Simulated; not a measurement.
# F6KVCs, PBE: a self-consistent calculation at fixed positions

Program: an electronic-structure code (development build), plane waves with its own PAW datasets. The cell is a crystal's, with a point defect. It was generated, and needn't be a real material.

## Input

Lengths are in Å, energies in eV and positions fractional. Keys for the starting density, mixing and convergence are left out.

```yaml
crystal:
  lattice:
    - [0.069521, 4.70815, 4.730985]
    - [4.554795, 0.126975, 4.673531]
    - [4.630468, 4.726369, 0.051302]
  atoms:
    - { symbol: F, position: [0.77846, 0.222652, 0.214856] }
    - { symbol: F, position: [0.215047, 0.784606, 0.214032] }
    - { symbol: F, position: [0.211559, 0.78515, 0.78467] }
    - { symbol: F, position: [0.785324, 0.21475, 0.782029] }
    - { symbol: F, position: [0.212442, 0.221981, 0.787799] }
    - { symbol: F, position: [0.780411, 0.782959, 0.218248] }
    - { symbol: K, position: [0.50543, 0.496612, 0.492247] }
    - { symbol: V, position: [0.001471, 0.993421, 0.000106] }
    - { symbol: Cs, position: [0.251696, 0.242567, 0.251152] }
kpoints:
  mp_grid: { grid: [4, 4, 4], shift: [0.0, 0.5, 0.5] }
magnetization:
  spin_polarized: false
scf:
  occupations: { method: fermi_dirac }
  lower_state_search: "off"
hamiltonian:
  pseudopotentials: { kind: paw }
  xc: pbe
basis:
  ecutwfc: 420
```

## Result

- Free energy: -14979.8195 eV per cell, -1664.4244 eV per atom (its zero depends on the PAW datasets)
- Energy extrapolated to zero smearing: -14979.6852 eV per cell
- Valence electrons: 73
- k-points at the start of the run: 32
- Spin: not polarised

Electrons near each atom are the smooth valence density's integral over a sphere (radii in Å: F 0.96, K 1.40, V 1.40, Cs 1.40). The spheres may overlap, only waves up to 11 Å⁻¹ are summed, and the values aren't ionic charges.

| Atom | Electrons |
|---|---|
| F 1 | 6.65 |
| F 2 | 6.65 |
| F 3 | 6.66 |
| F 4 | 6.64 |
| F 5 | 6.63 |
| F 6 | 6.64 |
| K 7 | 7.85 |
| V 8 | 12.31 |
| Cs 9 | 6.69 |

Long-wave Fourier components of the smooth valence density, as its integral over the cell times exp(-iG·r), in electrons:

| h k l | d, Å | Re | Im |
|---|---|---|---|
| 1 1 1 | 5.439 | 11.3 | 6.16 |
| 0 0 1 | 5.362 | 12.0 | -6.40 |
| 1 0 0 | 5.330 | 11.9 | -5.69 |
| 0 1 0 | 5.244 | 11.7 | -5.79 |
| 1 1 0 | 4.676 | 25.2 | 0.05 |
| 1 0 1 | 4.651 | 25.4 | 0.44 |
| 0 1 1 | 4.556 | 25.2 | 0.66 |
| 2 1 1 | 3.337 | 8.17 | 0.49 |
| 1 1 2 | 3.307 | 8.17 | 0.07 |
| 1 0 -1 | 3.266 | 8.08 | -1.43 |
| 1 2 1 | 3.260 | 7.65 | 1.83 |
| 0 1 -1 | 3.260 | 7.95 | 0.17 |
| 1 -1 0 | 3.205 | 7.81 | -1.04 |
| 2 1 2 | 2.843 | 0.69 | -2.86 |

This state isn't known to be the ground state.
